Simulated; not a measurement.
# Ru3B2, r2SCAN with spin-orbit coupling: a self-consistent calculation at fixed positions

Program: an electronic-structure code (development build), plane waves with its own PAW datasets. The cell is a crystal's, with a point defect. It was generated, and needn't be a real material.

## Input

Lengths are in Å, energies in eV and positions fractional. Keys for the starting density, mixing and convergence are left out.

```yaml
crystal:
  lattice:
    - [5.533434, 0.02551, 0.031867]
    - [-2.744625, 4.723152, -0.025369]
    - [0.017493, -0.005981, 3.020861]
  atoms:
    - { symbol: Ru, position: [0.481119, 0.973605, 0.520557] }
    - { symbol: Ru, position: [0.46811, 0.45513, 0.505262] }
    - { symbol: Ru, position: [0.995685, 0.509771, 0.512873] }
    - { symbol: B, position: [0.334609, 0.691319, 0.992504] }
    - { symbol: B, position: [0.681339, 0.360679, 0.021644] }
kpoints:
  mp_grid: { grid: [4, 4, 6], shift: [0.0, 0.5, 0.0] }
magnetization:
  noncollinear: true
  spin_orbit: true
scf:
  occupations: { method: fermi_dirac }
hamiltonian:
  pseudopotentials: { kind: paw_fr }
  xc: r2scan
basis:
  ecutwfc: 500
```

## Result

- Free energy: -17962.6163 eV per cell, -3592.5233 eV per atom (its zero depends on the PAW datasets)
- Energy extrapolated to zero smearing: -17962.4927 eV per cell
- Valence electrons: 54
- k-points at the start of the run: 48
- Spin: spinor wavefunctions, with every site's spin moment under 0.01 μB

Electrons near each atom are the smooth valence density's integral over a sphere (radii in Å: Ru 1.40, B 1.15). The spheres may overlap, only waves up to 11 Å⁻¹ are summed, and the values aren't ionic charges.

| Atom | Electrons |
|---|---|
| Ru 1 | 15.40 |
| Ru 2 | 15.25 |
| Ru 3 | 15.33 |
| B 4 | 3.25 |
| B 5 | 3.10 |

Long-wave Fourier components of the smooth valence density, as its integral over the cell times exp(-iG·r), in electrons:

| h k l | d, Å | Re | Im |
|---|---|---|---|
| 1 0 0 | 4.797 | -14.5 | -3.63 |
| 1 -1 0 | 4.758 | -15.1 | -1.84 |
| 0 1 0 | 4.736 | -14.6 | -0.26 |
| 0 0 1 | 3.021 | -26.0 | 2.23 |
| 2 -1 0 | 2.767 | -6.45 | -1.15 |
| 1 1 0 | 2.753 | -7.16 | 1.27 |
| 1 -2 0 | 2.731 | -5.86 | 6.99 |
| 1 0 1 | 2.565 | 7.38 | 1.79 |
| 1 -1 1 | 2.564 | 6.89 | -0.50 |
| 0 1 -1 | 2.551 | 7.29 | 0.40 |
| 1 0 -1 | 2.547 | 6.62 | 3.03 |
| 0 1 1 | 2.542 | 6.65 | 0.79 |
| 1 -1 -1 | 2.537 | 7.12 | 2.34 |
| 2 0 0 | 2.398 | 20.9 | 5.26 |

A later search on this cell and these settings reached a state 84 meV per atom lower, so the state above isn't the ground state.
